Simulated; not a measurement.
# Mn2Br6Cs2, PBE: a self-consistent calculation at fixed positions

Program: an electronic-structure code (development build), plane waves with its own PAW datasets. The cell is strained, with displaced atoms. It was generated, and needn't be a real material.

## Input

Lengths are in Å, energies in eV and positions fractional. Keys for the starting density, mixing and convergence are left out.

```yaml
crystal:
  lattice:
    - [3.749678, 6.727107, -0.036942]
    - [-4.053644, 6.902602, -0.128477]
    - [0.07833, -0.081727, 6.522728]
  atoms:
    - { symbol: Mn, position: [0.995342, 0.023872, 0.023513] }
    - { symbol: Mn, position: [0.993381, 0.01466, 0.406399] }
    - { symbol: Br, position: [0.185184, 0.173457, 0.270894] }
    - { symbol: Br, position: [0.889844, 0.267246, 0.776279] }
    - { symbol: Br, position: [0.70677, 0.175992, 0.233666] }
    - { symbol: Br, position: [0.866286, 0.788613, 0.782752] }
    - { symbol: Br, position: [0.100145, 0.722929, 0.253285] }
    - { symbol: Br, position: [0.306516, 0.835217, 0.76056] }
    - { symbol: Cs, position: [0.282183, 0.351367, 0.713299] }
    - { symbol: Cs, position: [0.665227, 0.673088, 0.244902] }
kpoints:
  mp_grid: { grid: [3, 3, 3], shift: [0.0, 0.5, 0.0] }
magnetization:
  spin_polarized: false
scf:
  occupations: { method: fermi_dirac }
  lower_state_search: "off"
hamiltonian:
  pseudopotentials: { kind: paw }
  xc: pbe
basis:
  ecutwfc: 420
```

## Result

- Free energy: -35844.8171 eV per cell, -3584.4817 eV per atom (its zero depends on the PAW datasets)
- Energy extrapolated to zero smearing: -35844.6179 eV per cell
- Valence electrons: 90
- k-points at the start of the run: 14
- Spin: not polarised

Electrons near each atom are the smooth valence density's integral over a sphere (radii in Å: Mn 1.40, Br 1.40, Cs 1.40). The spheres may overlap, only waves up to 11 Å⁻¹ are summed, and the values aren't ionic charges.

| Atom | Electrons |
|---|---|
| Mn 1 | 14.39 |
| Mn 2 | 14.58 |
| Br 3 | 6.08 |
| Br 4 | 6.12 |
| Br 5 | 6.28 |
| Br 6 | 6.04 |
| Br 7 | 6.20 |
| Br 8 | 6.03 |
| Cs 9 | 6.69 |
| Cs 10 | 6.68 |

Long-wave Fourier components of the smooth valence density, as the integral over the cell of the density times exp(-iG·r), in electrons:

| h k l | d, Å | Re | Im |
|---|---|---|---|
| 0 1 0 | 6.899 | 28.2 | -2.33 |
| 1 1 0 | 6.808 | 25.9 | -3.10 |
| 1 0 0 | 6.640 | 34.4 | -0.41 |
| 0 0 1 | 6.520 | 3.12 | -9.62 |
| 0 1 -1 | 4.817 | 2.64 | 10.9 |
| 1 1 -1 | 4.766 | 5.04 | 7.85 |
| 1 0 1 | 4.670 | 8.37 | -3.12 |
| 0 1 1 | 4.664 | 2.98 | -9.18 |
| 1 1 1 | 4.654 | 1.97 | -10.7 |
| 1 0 -1 | 4.634 | -2.59 | 9.98 |
| 1 2 0 | 4.000 | 24.5 | -7.11 |
| 1 -1 0 | 3.898 | 25.6 | 3.66 |
| 2 1 0 | 3.849 | 23.7 | 4.26 |
| 1 2 -1 | 3.461 | -0.28 | 4.77 |

This state isn't known to be the ground state. Spin polarisation was switched off, and a magnetic state may lie much lower.
